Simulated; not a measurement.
# Dy4GaGe4Ni2, r2SCAN: a self-consistent calculation at fixed positions

Program: an electronic-structure code (development build), plane waves with its own PAW datasets. The cell is a known structure type with other elements put in, at an estimated volume. It was generated, and needn't be a real material.

## Input

Lengths are in Å, energies in eV and positions fractional. Keys for the starting density, mixing and convergence are left out.

```yaml
crystal:
  lattice:
    - [0.0, 4.126585, 0.0]
    - [7.535044, -2.063293, 0.0]
    - [2.186756, 0.0, -6.501942]
  atoms:
    - { symbol: Dy, position: [0.40878, 0.81756, 0.38929] }
    - { symbol: Dy, position: [0.59122, 0.18244, 0.61071] }
    - { symbol: Dy, position: [0.3448, 0.6896, 0.93761] }
    - { symbol: Dy, position: [0.6552, 0.3104, 0.06239] }
    - { symbol: Ga, position: [0.0, 0.0, 0.0] }
    - { symbol: Ge, position: [0.2033, 0.4066, 0.72985] }
    - { symbol: Ge, position: [0.7967, 0.5934, 0.27015] }
    - { symbol: Ge, position: [0.06439, 0.12878, 0.33834] }
    - { symbol: Ge, position: [0.93561, 0.87122, 0.66166] }
    - { symbol: Ni, position: [0.21682, 0.43364, 0.3568] }
    - { symbol: Ni, position: [0.78318, 0.56636, 0.6432] }
kpoints:
  mp_grid: { grid: [5, 3, 3], shift: [0.5, 0.5, 0.0] }
magnetization:
  spin_polarized: false
scf:
  occupations: { method: fermi_dirac }
  lower_state_search: standard
hamiltonian:
  pseudopotentials: { kind: paw }
  xc: r2scan
basis:
  ecutwfc: 500
```

## Result

- Free energy: -75154.6172 eV per cell, -6832.2379 eV per atom (its zero depends on the PAW datasets)
- Energy extrapolated to zero smearing: -75154.0390 eV per cell
- Valence electrons: 185
- k-points at the start of the run: 23
- Spin: not polarised

Electrons near each atom are the smooth valence density's integral over a sphere (radii in Å: Dy 1.40, Ga 1.40, Ge 1.40, Ni 1.38). The spheres may overlap, only waves up to 11 Å⁻¹ are summed, and the values aren't ionic charges.

| Atom | Electrons |
|---|---|
| Dy 1 | 17.90 |
| Dy 2 | 17.90 |
| Dy 3 | 17.92 |
| Dy 4 | 17.92 |
| Ga 5 | 11.90 |
| Ge 6 | 13.26 |
| Ge 7 | 13.26 |
| Ge 8 | 13.30 |
| Ge 9 | 13.30 |
| Ni 10 | 17.93 |
| Ni 11 | 17.93 |

Long-wave Fourier components of the smooth valence density, as its integral over the cell times exp(-iG·r), in electrons:

| h k l | d, Å | Re | Im |
|---|---|---|---|
| 0 1 0 | 7.142 | -21.4 | 0.00 |
| 0 0 1 | 6.502 | -20.3 | 0.00 |
| 0 1 1 | 5.819 | -3.02 | 0.00 |
| 0 1 -1 | 4.189 | 6.49 | 0.00 |
| 1 0 0 | 3.965 | 1.77 | 0.00 |
| 1 -1 0 | 3.965 | 1.75 | 0.00 |
| 0 2 1 | 3.661 | -7.08 | 0.00 |
| 0 2 0 | 3.571 | -2.21 | 0.00 |
| 1 0 1 | 3.526 | -11.7 | 0.00 |
| 1 -1 -1 | 3.526 | -11.7 | 0.00 |
| 0 1 2 | 3.395 | 0.48 | 0.00 |
| 1 -1 1 | 3.259 | 8.69 | 0.00 |
| 1 0 -1 | 3.259 | 8.73 | 0.00 |
| 0 0 2 | 3.251 | -2.16 | 0.00 |

This state isn't known to be the ground state.
